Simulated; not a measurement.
# ZrGa3, a composed functional: a self-consistent calculation at fixed positions

Program: an electronic-structure code (development build), plane waves with its own PAW datasets. The cell is a known structure type with other elements put in, at an estimated volume. It was generated, and needn't be a real material.

## Input

Lengths are in Å, energies in eV and positions fractional. Keys for the starting density, mixing and convergence are left out.

```yaml
crystal:
  lattice:
    - [0.0, 3.834412, 0.0]
    - [3.834412, 0.0, 0.0]
    - [1.917206, 1.917206, -4.46179]
  atoms:
    - { symbol: Zr, position: [0.0, 0.0, 0.0] }
    - { symbol: Ga, position: [0.5, 0.5, 0.0] }
    - { symbol: Ga, position: [0.75, 0.25, 0.5] }
    - { symbol: Ga, position: [0.25, 0.75, 0.5] }
kpoints:
  mp_grid: { grid: [3, 3, 3], shift: [0, 0, 0] }
magnetization:
  spin_polarized: false
scf:
  occupations: { method: gaussian, width: 0.013 }
hamiltonian:
  pseudopotentials: { kind: paw }
  xc:
    exchange: pbe
    correlation: pbe
    exx: { coeff: 0.167, omega: 0.15 }
basis:
  ecutwfc: 420
```

## Result

The hybrid ran on the mesh above. Its free energy and density were then corrected to a 5×5×4 mesh, by adding the change that a PBE run showed between the two meshes.

- Free energy: -15537.1935 eV per cell, -3884.2984 eV per atom (its zero depends on the PAW datasets)
- Valence electrons: 51
- k-points at the start of the run: 6
- Spin: not polarised

Electrons near each atom are the smooth valence density's integral over a sphere (radii in Å: Zr 1.40, Ga 1.40). The spheres may overlap, only waves up to 11 Å⁻¹ are summed, and the values aren't ionic charges.

| Atom | Electrons |
|---|---|
| Zr 1 | 10.24 |
| Ga 2 | 12.24 |
| Ga 3 | 12.18 |
| Ga 4 | 12.18 |

Long-wave Fourier components of the smooth valence density, as its integral over the cell times exp(-iG·r), in electrons:

| h k l | d, Å | Re | Im |
|---|---|---|---|
| 0 0 1 | 4.462 | -2.33 | 0.00 |
| 0 1 0 | 3.523 | -2.81 | 0.00 |
| 1 0 0 | 3.523 | -2.81 | 0.00 |
| 0 1 1 | 3.523 | -2.81 | 0.00 |
| 1 0 1 | 3.523 | -2.81 | 0.00 |
| 1 1 1 | 2.711 | -3.40 | 0.00 |
| 1 -1 0 | 2.711 | -3.40 | 0.00 |
| 0 1 2 | 2.350 | -3.68 | 0.00 |
| 0 1 -1 | 2.350 | -3.69 | 0.00 |
| 1 0 2 | 2.350 | -3.68 | 0.00 |
| 1 0 -1 | 2.350 | -3.69 | 0.00 |
| 1 1 0 | 2.317 | 27.2 | 0.00 |
| 1 1 2 | 2.317 | 27.2 | 0.00 |
| 1 -1 1 | 2.317 | 27.2 | 0.00 |

This state isn't known to be the ground state.
